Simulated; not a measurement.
# F6I2Al4, r2SCAN: a self-consistent calculation at fixed positions

Program: an electronic-structure code (development build), plane waves with its own PAW datasets. The cell is a known structure type with other elements put in, then strained and with its atoms displaced. It was generated, and needn't be a real material.

## Input

Lengths are in Å, energies in eV and positions fractional. Keys for the starting density, mixing and convergence are left out.

```yaml
crystal:
  lattice:
    - [-0.065206, 4.201225, -0.087045]
    - [6.218743, -2.201322, 0.113801]
    - [-0.09723, 0.186, -8.83289]
  atoms:
    - { symbol: F, position: [0.178974, 0.410093, 0.468585] }
    - { symbol: F, position: [0.796245, 0.589107, 0.953344] }
    - { symbol: F, position: [0.18021, 0.414687, 0.037132] }
    - { symbol: F, position: [0.774102, 0.582891, 0.540355] }
    - { symbol: I, position: [0.989956, 0.038028, 0.749135] }
    - { symbol: I, position: [0.002004, 0.980075, 0.250513] }
    - { symbol: F, position: [0.309857, 0.591582, 0.743994] }
    - { symbol: F, position: [0.708757, 0.423901, 0.243125] }
    - { symbol: Al, position: [0.359469, 0.736002, 0.558068] }
    - { symbol: Al, position: [0.615334, 0.260518, 0.066683] }
    - { symbol: Al, position: [0.346065, 0.738404, 0.928522] }
    - { symbol: Al, position: [0.62358, 0.283406, 0.429537] }
kpoints:
  mp_grid: { grid: [5, 3, 2], shift: [0.0, 0.5, 0.0] }
magnetization:
  spin_polarized: false
scf:
  occupations: { method: fermi_dirac, width: 0.1155 }
  lower_state_search: "off"
hamiltonian:
  pseudopotentials: { kind: paw }
  xc: r2scan
basis:
  ecutwfc: 500
```

## Result

- Free energy: -22081.4292 eV per cell, -1840.1191 eV per atom (its zero depends on the PAW datasets)
- Energy extrapolated to zero smearing: -22081.3457 eV per cell
- Valence electrons: 88
- k-points at the start of the run: 16
- Spin: not polarised

Electrons near each atom are the smooth valence density's integral over a sphere (radii in Å: F 0.96, I 1.40, Al 1.40). The spheres may overlap, only waves up to 11 Å⁻¹ are summed, and the values aren't ionic charges.

| Atom | Electrons |
|---|---|
| F 1 | 6.71 |
| F 2 | 6.69 |
| F 3 | 6.69 |
| F 4 | 6.72 |
| I 5 | 15.07 |
| I 6 | 15.07 |
| F 7 | 6.79 |
| F 8 | 6.79 |
| Al 9 | 1.87 |
| Al 10 | 1.91 |
| Al 11 | 1.90 |
| Al 12 | 1.93 |

Long-wave Fourier components of the smooth valence density, as its integral over the cell times exp(-iG·r), in electrons:

| h k l | d, Å | Re | Im |
|---|---|---|---|
| 0 0 1 | 8.826 | -0.27 | 0.70 |
| 0 1 0 | 6.183 | -5.67 | -1.16 |
| 0 1 -1 | 5.115 | 7.17 | 0.54 |
| 0 1 1 | 5.014 | -6.81 | -0.54 |
| 0 0 2 | 4.413 | -13.3 | -0.90 |
| 1 -1 0 | 4.012 | 24.2 | 2.30 |
| 1 0 0 | 3.937 | 26.2 | 1.45 |
| 1 -1 1 | 3.718 | -13.0 | -0.33 |
| 1 0 1 | 3.639 | 6.39 | -0.73 |
| 0 1 -2 | 3.629 | -29.9 | -0.33 |
| 1 -1 -1 | 3.591 | 11.0 | -1.05 |
| 0 1 2 | 3.556 | -30.6 | 1.27 |
| 1 0 -1 | 3.554 | -4.93 | 1.16 |
| 0 2 0 | 3.091 | 33.9 | -2.55 |

This state isn't known to be the ground state.
